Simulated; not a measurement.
# O10Na3Re2, PBEsol: a self-consistent calculation at fixed positions

Program: an electronic-structure code (development build), plane waves with its own PAW datasets. The cell is disordered. It was generated, and needn't be a real material.

## Input

Lengths are in Å, energies in eV and positions fractional. Keys for the starting density, mixing and convergence are left out.

```yaml
crystal:
  lattice:
    - [6.170619, -0.030146, -0.906612]
    - [-0.618389, 5.519712, 0.479734]
    - [-0.425127, 0.342437, 5.407873]
  atoms:
    - { symbol: O, position: [0.33391, 0.664046, 0.416052] }
    - { symbol: O, position: [0.105367, 0.450537, 0.44822] }
    - { symbol: O, position: [0.938823, 0.061128, 0.826182] }
    - { symbol: O, position: [0.668586, 0.04177, 0.305726] }
    - { symbol: Na, position: [0.332173, 0.260185, 0.023529] }
    - { symbol: Na, position: [0.817098, 0.470465, 0.067906] }
    - { symbol: O, position: [0.650762, 0.807923, 0.583279] }
    - { symbol: O, position: [0.694014, 0.063721, 0.975633] }
    - { symbol: O, position: [0.915094, 0.198478, 0.508456] }
    - { symbol: O, position: [0.495904, 0.54088, 0.705159] }
    - { symbol: Na, position: [0.174785, 0.759434, 0.802966] }
    - { symbol: Re, position: [0.002675, 0.935897, 0.262369] }
    - { symbol: Re, position: [0.474116, 0.150041, 0.578134] }
    - { symbol: O, position: [0.815605, 0.433061, 0.620498] }
    - { symbol: O, position: [0.572216, 0.783601, 0.886162] }
kpoints:
  mp_grid: { grid: [3, 4, 4], shift: [0.0, 0.5, 0.5] }
magnetization:
  spin_polarized: false
scf:
  occupations: { method: fermi_dirac }
  lower_state_search: "off"
hamiltonian:
  pseudopotentials: { kind: paw }
  xc: pbesol
basis:
  ecutwfc: 420
```

## Result

- Free energy: -31469.7602 eV per cell, -2097.9840 eV per atom (its zero depends on the PAW datasets)
- Energy extrapolated to zero smearing: -31469.5369 eV per cell
- Valence electrons: 117
- k-points at the start of the run: 24
- Spin: not polarised

Electrons near each atom are the smooth valence density's integral over a sphere (radii in Å: O 0.95, Na 1.40, Re 1.40). The spheres may overlap, only waves up to 11 Å⁻¹ are summed, and the values aren't ionic charges.

| Atom | Electrons |
|---|---|
| O 1 | 5.33 |
| O 2 | 5.36 |
| O 3 | 5.39 |
| O 4 | 5.43 |
| Na 5 | 8.38 |
| Na 6 | 8.39 |
| O 7 | 5.35 |
| O 8 | 5.46 |
| O 9 | 5.40 |
| O 10 | 5.45 |
| Na 11 | 8.37 |
| Re 12 | 13.14 |
| Re 13 | 13.07 |
| O 14 | 5.35 |
| O 15 | 5.42 |

Long-wave Fourier components of the smooth valence density, as its integral over the cell times exp(-iG·r), in electrons:

| h k l | d, Å | Re | Im |
|---|---|---|---|
| 1 0 0 | 6.053 | -1.38 | 9.38 |
| 0 1 0 | 5.481 | 12.4 | -4.73 |
| 0 0 1 | 5.252 | -9.23 | 8.18 |
| 1 0 -1 | 4.448 | 2.80 | 17.3 |
| 1 -1 0 | 4.271 | -3.53 | 4.21 |
| 0 1 1 | 4.072 | -2.00 | -4.33 |
| 1 1 0 | 3.882 | 6.01 | 7.44 |
| 1 -1 -1 | 3.812 | 9.45 | -3.34 |
| 1 0 1 | 3.615 | 3.09 | -10.9 |
| 0 1 -1 | 3.563 | 4.68 | 7.09 |
| 1 1 -1 | 3.181 | -6.71 | -2.09 |
| 1 1 1 | 3.066 | 5.90 | 0.60 |
| 2 0 0 | 3.026 | 5.35 | 3.39 |
| 1 -1 1 | 2.971 | 7.27 | -11.0 |

This state isn't known to be the ground state.
